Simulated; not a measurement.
# Pb4Mg4Ba2, LDA with spin-orbit coupling: a self-consistent calculation at fixed positions

Program: an electronic-structure code (development build), plane waves with its own PAW datasets. The cell is strained, with displaced atoms. It was generated, and needn't be a real material.

## Input

Lengths are in Å, energies in eV and positions fractional. Keys for the starting density, mixing and convergence are left out.

```yaml
crystal:
  lattice:
    - [4.96967, -0.007683, 0.002148]
    - [-0.007683, 4.961311, 0.003052]
    - [0.005203, 0.007391, 12.02425]
  atoms:
    - { symbol: Pb, position: [0.012674, 0.491066, 0.858251] }
    - { symbol: Pb, position: [0.503177, 0.009538, 0.153531] }
    - { symbol: Mg, position: [0.976468, 0.002482, 0.998944] }
    - { symbol: Mg, position: [0.404607, 0.490514, 0.980461] }
    - { symbol: Mg, position: [0.969636, 0.434536, 0.638363] }
    - { symbol: Mg, position: [0.513713, 0.037124, 0.378185] }
    - { symbol: Ba, position: [0.000621, 0.469423, 0.22155] }
    - { symbol: Ba, position: [0.644491, 0.957825, 0.77314] }
    - { symbol: Pb, position: [0.938379, 0.985638, 0.519955] }
    - { symbol: Pb, position: [0.466716, 0.495532, 0.498666] }
kpoints:
  mp_grid: { grid: [4, 4, 2], shift: [0.5, 0.0, 0.0] }
magnetization:
  noncollinear: true
  spin_orbit: true
scf:
  occupations: { method: fermi_dirac }
hamiltonian:
  pseudopotentials: { kind: paw_fr }
  xc: lda
basis:
  ecutwfc: 420
```

## Result

- Free energy: -65734.2868 eV per cell, -6573.4287 eV per atom (its zero depends on the PAW datasets)
- Energy extrapolated to zero smearing: -65734.2435 eV per cell
- Valence electrons: 116
- k-points at the start of the run: 16
- Spin: spinor wavefunctions, with every site's spin moment under 0.01 μB

Electrons near each atom are the smooth valence density's integral over a sphere (radii in Å: Pb 1.40, Mg 1.40, Ba 1.40). The spheres may overlap, only waves up to 11 Å⁻¹ are summed, and the values aren't ionic charges.

| Atom | Electrons |
|---|---|
| Pb 1 | 12.41 |
| Pb 2 | 12.24 |
| Mg 3 | 8.91 |
| Mg 4 | 9.02 |
| Mg 5 | 9.09 |
| Mg 6 | 9.04 |
| Ba 7 | 7.36 |
| Ba 8 | 7.43 |
| Pb 9 | 12.22 |
| Pb 10 | 12.18 |

Long-wave Fourier components of the smooth valence density, as its integral over the cell times exp(-iG·r), in electrons:

| h k l | d, Å | Re | Im |
|---|---|---|---|
| 0 0 1 | 12.024 | -1.59 | 2.95 |
| 0 0 2 | 6.012 | 19.1 | -0.35 |
| 1 0 0 | 4.970 | 3.12 | 5.06 |
| 0 1 0 | 4.961 | 0.37 | -6.15 |
| 1 0 1 | 4.594 | -0.68 | 13.4 |
| 1 0 -1 | 4.591 | 8.41 | -26.3 |
| 0 1 1 | 4.588 | -3.14 | -14.8 |
| 0 1 -1 | 4.584 | 0.03 | 18.0 |
| 0 0 3 | 4.008 | -14.2 | 6.17 |
| 1 0 2 | 3.832 | 1.32 | -9.20 |
| 0 1 2 | 3.829 | -1.57 | -4.21 |
| 1 0 -2 | 3.829 | -3.76 | -1.80 |
| 0 1 -2 | 3.824 | 1.76 | 4.92 |
| 1 -1 0 | 3.517 | -7.28 | 15.5 |

This state isn't known to be the ground state.
